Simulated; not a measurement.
# P8Pa6, LDA: a self-consistent calculation at fixed positions

Program: an electronic-structure code (development build), plane waves with its own PAW datasets. The cell is strained, with displaced atoms. It was generated, and needn't be a real material. It carries a charge of +1 e.

## Input

Lengths are in Å, energies in eV and positions fractional. Keys for the starting density, mixing and convergence are left out.

```yaml
crystal:
  lattice:
    - [-4.147691, 4.138514, 4.335794]
    - [4.042431, -4.058483, 4.150503]
    - [4.314321, 4.225113, -4.255763]
  atoms:
    - { symbol: P, position: [0.163066, 0.161446, 0.154299] }
    - { symbol: P, position: [0.848531, 0.521393, 0.002092] }
    - { symbol: P, position: [0.481457, 0.98991, 0.332825] }
    - { symbol: P, position: [0.994868, 0.822347, 0.49464] }
    - { symbol: P, position: [0.321195, 0.504963, 0.981003] }
    - { symbol: P, position: [0.642802, 0.684757, 0.629361] }
    - { symbol: P, position: [0.001814, 0.304438, 0.492379] }
    - { symbol: P, position: [0.465245, 0.000649, 0.829159] }
    - { symbol: Pa, position: [0.249968, 0.647197, 0.366479] }
    - { symbol: Pa, position: [0.395611, 0.232373, 0.598918] }
    - { symbol: Pa, position: [0.753655, 0.861282, 0.126316] }
    - { symbol: Pa, position: [0.159949, 0.807839, 0.904625] }
    - { symbol: Pa, position: [0.633798, 0.364317, 0.264466] }
    - { symbol: Pa, position: [0.89338, 0.140895, 0.754579] }
kpoints:
  mp_grid: { grid: [3, 3, 3], shift: [0.5, 0.5, 0.5] }
magnetization:
  spin_polarized: false
scf:
  occupations: { method: fermi_dirac }
  lower_state_search: "off"
hamiltonian:
  pseudopotentials: { kind: paw }
  xc: lda
total_charge: 1
basis:
  ecutwfc: 420
```

## Result

- Free energy: -85509.3920 eV per cell, -6107.8137 eV per atom (its zero depends on the PAW datasets)
- Energy extrapolated to zero smearing: -85509.0721 eV per cell
- Valence electrons: 117
- k-points at the start of the run: 14
- Spin: not polarised

Electrons near each atom are the smooth valence density's integral over a sphere (radii in Å: P 1.39, Pa 1.40). The spheres may overlap, only waves up to 11 Å⁻¹ are summed, and the values aren't ionic charges.

| Atom | Electrons |
|---|---|
| P 1 | 4.76 |
| P 2 | 4.66 |
| P 3 | 4.95 |
| P 4 | 4.68 |
| P 5 | 4.55 |
| P 6 | 4.60 |
| P 7 | 4.57 |
| P 8 | 4.72 |
| Pa 9 | 9.74 |
| Pa 10 | 9.72 |
| Pa 11 | 9.66 |
| Pa 12 | 9.81 |
| Pa 13 | 9.65 |
| Pa 14 | 9.68 |

Long-wave Fourier components of the smooth valence density, as the integral over the cell of the density times exp(-iG·r), in electrons:

| h k l | d, Å | Re | Im |
|---|---|---|---|
| 0 0 1 | 6.029 | -0.74 | -3.29 |
| 1 0 -1 | 6.028 | 2.53 | -2.14 |
| 1 0 0 | 6.013 | -0.88 | -2.79 |
| 0 1 -1 | 5.896 | -1.62 | 0.39 |
| 0 1 0 | 5.876 | 5.69 | 0.77 |
| 1 -1 0 | 5.792 | -1.73 | -3.83 |
| 1 1 -1 | 4.242 | -2.82 | -2.82 |
| 1 -1 1 | 4.179 | -1.07 | 1.32 |
| 1 -1 -1 | 4.175 | 2.05 | -0.44 |
| 1 0 -2 | 3.484 | -7.17 | -12.7 |
| 1 1 -2 | 3.476 | -8.35 | -14.1 |
| 1 0 1 | 3.475 | 7.40 | 8.78 |
| 2 0 -1 | 3.474 | 1.48 | -13.6 |
| 1 1 0 | 3.462 | 6.38 | 6.60 |

This state isn't known to be the ground state.
